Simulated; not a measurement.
# SrGe2Au2, PBEsol: a self-consistent calculation at fixed positions

Program: an electronic-structure code (development build), plane waves with its own PAW datasets. The cell is strained, with displaced atoms. It was generated, and needn't be a real material.

## Input

Lengths are in Å, energies in eV and positions fractional. Keys for the starting density, mixing and convergence are left out.

```yaml
crystal:
  lattice:
    - [-0.000788, 4.676681, -0.015742]
    - [4.578683, -0.000788, 0.086993]
    - [2.189127, 2.356009, -4.948251]
  atoms:
    - { symbol: Sr, position: [0.04871, 0.950745, 0.980427] }
    - { symbol: Ge, position: [0.345559, 0.374909, 0.257366] }
    - { symbol: Ge, position: [0.60538, 0.672244, 0.723476] }
    - { symbol: Au, position: [0.717001, 0.245988, 0.608205] }
    - { symbol: Au, position: [0.267547, 0.80272, 0.469288] }
kpoints:
  mp_grid: { grid: [4, 4, 4], shift: [0.0, 0.0, 0.0] }
magnetization:
  spin_polarized: false
scf:
  occupations: { method: tetrahedron }
  lower_state_search: "off"
hamiltonian:
  pseudopotentials: { kind: paw }
  xc: pbesol
basis:
  ecutwfc: 420
```

## Result

- Free energy: -38014.8819 eV per cell, -7602.9764 eV per atom (its zero depends on the PAW datasets)
- Valence electrons: 76
- k-points at the start of the run: 36
- Spin: not polarised

Electrons near each atom are the smooth valence density's integral over a sphere (radii in Å: Sr 1.40, Ge 1.40, Au 1.40). The spheres may overlap, only waves up to 11 Å⁻¹ are summed, and the values aren't ionic charges.

| Atom | Electrons |
|---|---|
| Sr 1 | 8.10 |
| Ge 2 | 12.98 |
| Ge 3 | 13.34 |
| Au 4 | 18.08 |
| Au 5 | 18.01 |

Long-wave Fourier components of the smooth valence density, as its integral over the cell times exp(-iG·r), in electrons:

| h k l | d, Å | Re | Im |
|---|---|---|---|
| 0 0 1 | 4.981 | -23.1 | 7.65 |
| 1 0 1 | 4.245 | -16.1 | -2.75 |
| 1 0 0 | 4.222 | -14.0 | -4.57 |
| 0 1 0 | 4.221 | -2.04 | 3.16 |
| 0 1 1 | 4.098 | -3.91 | 1.25 |
| 1 -1 0 | 3.271 | -1.35 | -2.00 |
| 1 1 1 | 3.271 | 1.66 | 10.6 |
| 1 -1 1 | 2.776 | 19.3 | -4.20 |
| 1 1 0 | 2.763 | 21.2 | -2.17 |
| 0 1 -1 | 2.739 | 7.09 | -3.59 |
| 1 0 2 | 2.716 | 31.0 | -2.12 |
| 1 1 2 | 2.705 | 18.4 | -9.23 |
| 1 0 -1 | 2.699 | 29.3 | 3.10 |
| 1 -1 -1 | 2.694 | 20.5 | 5.70 |

This state isn't known to be the ground state.
